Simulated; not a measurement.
# Cu4Si2Mg2S8, LDA: a self-consistent calculation at fixed positions

Program: an electronic-structure code (development build), plane waves with its own PAW datasets. The cell is a slab in vacuum. It was generated, and needn't be a real material.

## Input

Lengths are in Å, energies in eV and positions fractional. Keys for the starting density, mixing and convergence are left out.

```yaml
crystal:
  lattice:
    - [6.483425, 0.0, 0.0]
    - [-0.047034, 9.798965, 0.0]
    - [0.0, 0.0, 21.3445905]
  atoms:
    - { symbol: Cu, position: [0.830365, 0.192544, 0.42969191], spin: 1.0 }
    - { symbol: Cu, position: [0.145391, 0.977676, 0.53888807], spin: 1.0 }
    - { symbol: Cu, position: [0.827214, 0.451558, 0.54396788], spin: 1.0 }
    - { symbol: Cu, position: [0.188576, 0.699306, 0.42173133], spin: 1.0 }
    - { symbol: Si, position: [0.659541, 0.818445, 0.479669] }
    - { symbol: Si, position: [0.307648, 0.330558, 0.47723911] }
    - { symbol: Mg, position: [0.355687, 0.626321, 0.59413067] }
    - { symbol: Mg, position: [0.661956, 0.142492, 0.60177264] }
    - { symbol: S, position: [0.871364, 0.92004, 0.55258664] }
    - { symbol: S, position: [0.154057, 0.137015, 0.45596408] }
    - { symbol: S, position: [0.846568, 0.651891, 0.46193482] }
    - { symbol: S, position: [0.174258, 0.431691, 0.56139363] }
    - { symbol: S, position: [0.70499, 0.976853, 0.40605057] }
    - { symbol: S, position: [0.334405, 0.459671, 0.39822736] }
    - { symbol: S, position: [0.366603, 0.769634, 0.50690143] }
    - { symbol: S, position: [0.624008, 0.289982, 0.50041558] }
kpoints:
  mp_grid: { grid: [3, 2, 1], shift: [0.0, 0.5, 0.0] }
magnetization:
  spin_polarized: true
scf:
  occupations: { method: fermi_dirac }
hamiltonian:
  pseudopotentials: { kind: paw }
  xc: lda
efield:
  axis: 3
  dipole_correction: true
  amplitude: -0.216
basis:
  ecutwfc: 420
```

## Result

- Free energy: -38197.9144 eV per cell, -2387.3696 eV per atom (its zero depends on the PAW datasets)
- Energy extrapolated to zero smearing: -38197.7392 eV per cell
- Valence electrons: 152
- k-points at the start of the run: 3
- Spin: collinear
- Total spin moment of the cell: about 0.2 μB

Electrons near each atom are the smooth valence density's integral over a sphere (radii in Å: Cu 1.40, Si 1.40, Mg 1.40, S 1.32). The spheres may overlap, only waves up to 11 Å⁻¹ are summed, and the values aren't ionic charges. The spin moments are the program's own, from other spheres that don't overlap.

| Atom | Electrons | Spin moment, μB |
|---|---|---|
| Cu 1 | 18.57 | 0.01 |
| Cu 2 | 18.91 | 0.00 |
| Cu 3 | 18.43 | 0.00 |
| Cu 4 | 18.28 | 0.00 |
| Si 5 | 3.98 | 0.00 |
| Si 6 | 3.89 | 0.00 |
| Mg 7 | 8.94 | -0.02 |
| Mg 8 | 8.66 | 0.06 |
| S 9 | 5.71 | 0.01 |
| S 10 | 5.36 | 0.00 |
| S 11 | 5.36 | 0.00 |
| S 12 | 5.41 | 0.00 |
| S 13 | 5.22 | 0.01 |
| S 14 | 5.25 | 0.00 |
| S 15 | 5.56 | 0.00 |
| S 16 | 5.49 | 0.01 |

Long-wave Fourier components of the smooth valence density, as its integral over the cell times exp(-iG·r), in electrons:

| h k l | d, Å | Re | Im |
|---|---|---|---|
| 0 0 1 | 21.345 | -138 | -2.41 |
| 0 0 2 | 10.672 | 101 | 3.54 |
| 0 1 0 | 9.799 | 0.10 | -3.03 |
| 0 1 1 | 8.905 | 1.28 | 1.88 |
| 0 1 -1 | 8.905 | -2.13 | 3.64 |
| 0 1 2 | 7.218 | -1.19 | -0.16 |
| 0 1 -2 | 7.218 | 3.78 | -4.11 |
| 0 0 3 | 7.115 | -52.4 | -2.38 |
| 1 0 0 | 6.483 | 22.4 | 0.61 |
| 1 0 1 | 6.204 | -24.2 | -5.32 |
| 1 0 -1 | 6.204 | -20.0 | 3.76 |
| 0 1 3 | 5.757 | -0.47 | -1.62 |
| 0 1 -3 | 5.757 | -4.25 | 4.67 |
| 1 0 2 | 5.541 | 23.8 | 8.17 |

This state isn't known to be the ground state.
